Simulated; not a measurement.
# Ag2Li4PbAl, a composed functional: a self-consistent calculation at fixed positions

Program: an electronic-structure code (development build), plane waves with its own PAW datasets. The cell is a crystal's, with a point defect. It was generated, and needn't be a real material.

## Input

Lengths are in Å, energies in eV and positions fractional. Keys for the starting density, mixing and convergence are left out.

```yaml
crystal:
  lattice:
    - [-3.246043, 0.002457, 3.245647]
    - [3.251457, -0.002873, 3.251061]
    - [-0.00533, 6.481478, -0.000416]
  atoms:
    - { symbol: Ag, position: [0.995138, 0.466538, 0.717365] }
    - { symbol: Ag, position: [0.510601, 0.92353, 0.221798] }
    - { symbol: Li, position: [0.999134, 0.530152, 0.229872] }
    - { symbol: Li, position: [0.415481, 0.970076, 0.724399] }
    - { symbol: Pb, position: [0.017864, 0.042078, 0.00978] }
    - { symbol: Al, position: [0.471317, 0.537025, 0.555283] }
    - { symbol: Li, position: [0.977325, 0.059569, 0.515467] }
    - { symbol: Li, position: [0.506361, 0.565515, 0.998812] }
kpoints:
  mp_grid: { grid: [4, 4, 3], shift: [0.0, 0.0, 0.5] }
magnetization:
  spin_polarized: false
scf:
  occupations: { method: methfessel_paxton, width: 0.0325 }
  lower_state_search: "off"
hamiltonian:
  pseudopotentials: { kind: paw }
  xc: { exchange: { rpw86: 0.71, b88: 0.29 }, correlation: lyp }
basis:
  ecutwfc: 420
```

## Result

- Free energy: -28584.2970 eV per cell, -3573.0371 eV per atom (its zero depends on the PAW datasets)
- Energy extrapolated to zero smearing: -28584.2969 eV per cell
- Valence electrons: 67
- k-points at the start of the run: 26
- Spin: not polarised

Electrons near each atom are the smooth valence density's integral over a sphere (radii in Å: Ag 1.40, Li 1.40, Pb 1.40, Al 1.40). The spheres may overlap, only waves up to 11 Å⁻¹ are summed, and the values aren't ionic charges.

| Atom | Electrons |
|---|---|
| Ag 1 | 18.27 |
| Ag 2 | 18.21 |
| Li 3 | 2.74 |
| Li 4 | 2.92 |
| Pb 5 | 12.27 |
| Al 6 | 2.12 |
| Li 7 | 2.84 |
| Li 8 | 3.00 |

Long-wave Fourier components of the smooth valence density, as its integral over the cell times exp(-iG·r), in electrons:

| h k l | d, Å | Re | Im |
|---|---|---|---|
| 0 0 1 | 6.481 | 9.39 | 0.18 |
| 0 1 0 | 4.598 | 7.19 | 2.63 |
| 1 0 0 | 4.590 | 9.17 | -0.66 |
| 0 1 -1 | 3.752 | 1.12 | 24.0 |
| 0 1 1 | 3.748 | 19.9 | -22.4 |
| 1 0 1 | 3.748 | 2.56 | 23.0 |
| 1 0 -1 | 3.744 | -0.60 | -24.6 |
| 1 -1 0 | 3.249 | -16.1 | 11.6 |
| 1 1 0 | 3.248 | -16.6 | -13.9 |
| 0 0 2 | 3.241 | -16.0 | -12.9 |
| 1 -1 1 | 2.906 | 11.9 | -0.13 |
| 1 1 -1 | 2.904 | 7.23 | -2.82 |
| 1 1 1 | 2.904 | 6.07 | -3.28 |
| 1 -1 -1 | 2.902 | 3.25 | 2.96 |

This state isn't known to be the ground state.
